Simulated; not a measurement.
# O3Se2Co2La2, PBE: a self-consistent calculation at fixed positions

Program: an electronic-structure code (development build), plane waves with its own PAW datasets. The cell is disordered. It was generated, and needn't be a real material.

## Input

Lengths are in Å, energies in eV and positions fractional. Keys for the starting density, mixing and convergence are left out.

```yaml
crystal:
  lattice:
    - [4.82905, -0.209089, 0.919567]
    - [-0.256287, 6.415297, 1.407737]
    - [0.839381, 0.367938, 5.574244]
  atoms:
    - { symbol: O, position: [0.052147, 0.595527, 0.101178] }
    - { symbol: O, position: [0.995103, 0.729793, 0.648102] }
    - { symbol: O, position: [0.199612, 0.381703, 0.411156] }
    - { symbol: Se, position: [0.508485, 0.240989, 0.16029] }
    - { symbol: Se, position: [0.435403, 0.882865, 0.4765] }
    - { symbol: Co, position: [0.541338, 0.726556, 0.945504] }
    - { symbol: Co, position: [0.922861, 0.060515, 0.530221] }
    - { symbol: La, position: [0.636134, 0.452085, 0.577566] }
    - { symbol: La, position: [0.08024, 0.01993, 0.998392] }
kpoints:
  mp_grid: { grid: [4, 3, 4], shift: [0.5, 0.5, 0.0] }
magnetization:
  spin_polarized: false
scf:
  occupations: { method: fermi_dirac }
  lower_state_search: "off"
hamiltonian:
  pseudopotentials: { kind: paw }
  xc: pbe
basis:
  ecutwfc: 420
```

## Result

- Free energy: -35389.4074 eV per cell, -3932.1564 eV per atom (its zero depends on the PAW datasets)
- Energy extrapolated to zero smearing: -35389.2146 eV per cell
- Valence electrons: 106
- k-points at the start of the run: 24
- Spin: not polarised

Electrons near each atom are the smooth valence density's integral over a sphere (radii in Å: O 0.95, Se 1.40, Co 1.39, La 1.40). The spheres may overlap, only waves up to 11 Å⁻¹ are summed, and the values aren't ionic charges.

| Atom | Electrons |
|---|---|
| O 1 | 5.40 |
| O 2 | 5.47 |
| O 3 | 5.46 |
| Se 4 | 15.08 |
| Se 5 | 15.02 |
| Co 6 | 16.12 |
| Co 7 | 16.39 |
| La 8 | 8.17 |
| La 9 | 8.22 |

Long-wave Fourier components of the smooth valence density, as its integral over the cell times exp(-iG·r), in electrons:

| h k l | d, Å | Re | Im |
|---|---|---|---|
| 0 1 0 | 6.268 | 14.5 | 6.49 |
| 0 0 1 | 5.094 | -9.37 | -3.94 |
| 0 1 1 | 4.699 | -29.4 | 7.47 |
| 1 0 0 | 4.603 | -13.1 | 1.48 |
| 1 0 1 | 4.235 | -20.8 | 6.56 |
| 1 -1 0 | 3.987 | 5.80 | 5.92 |
| 1 1 1 | 3.720 | 6.23 | 9.29 |
| 1 1 0 | 3.484 | 7.34 | -5.36 |
| 0 1 -1 | 3.477 | 2.52 | 4.61 |
| 1 -1 1 | 3.330 | -3.71 | 0.08 |
| 0 2 0 | 3.134 | -7.44 | -2.44 |
| 0 2 1 | 3.117 | -19.8 | -12.3 |
| 1 -1 -1 | 2.979 | 11.2 | -15.6 |
| 1 0 -1 | 2.940 | -6.14 | -7.92 |

This state isn't known to be the ground state.
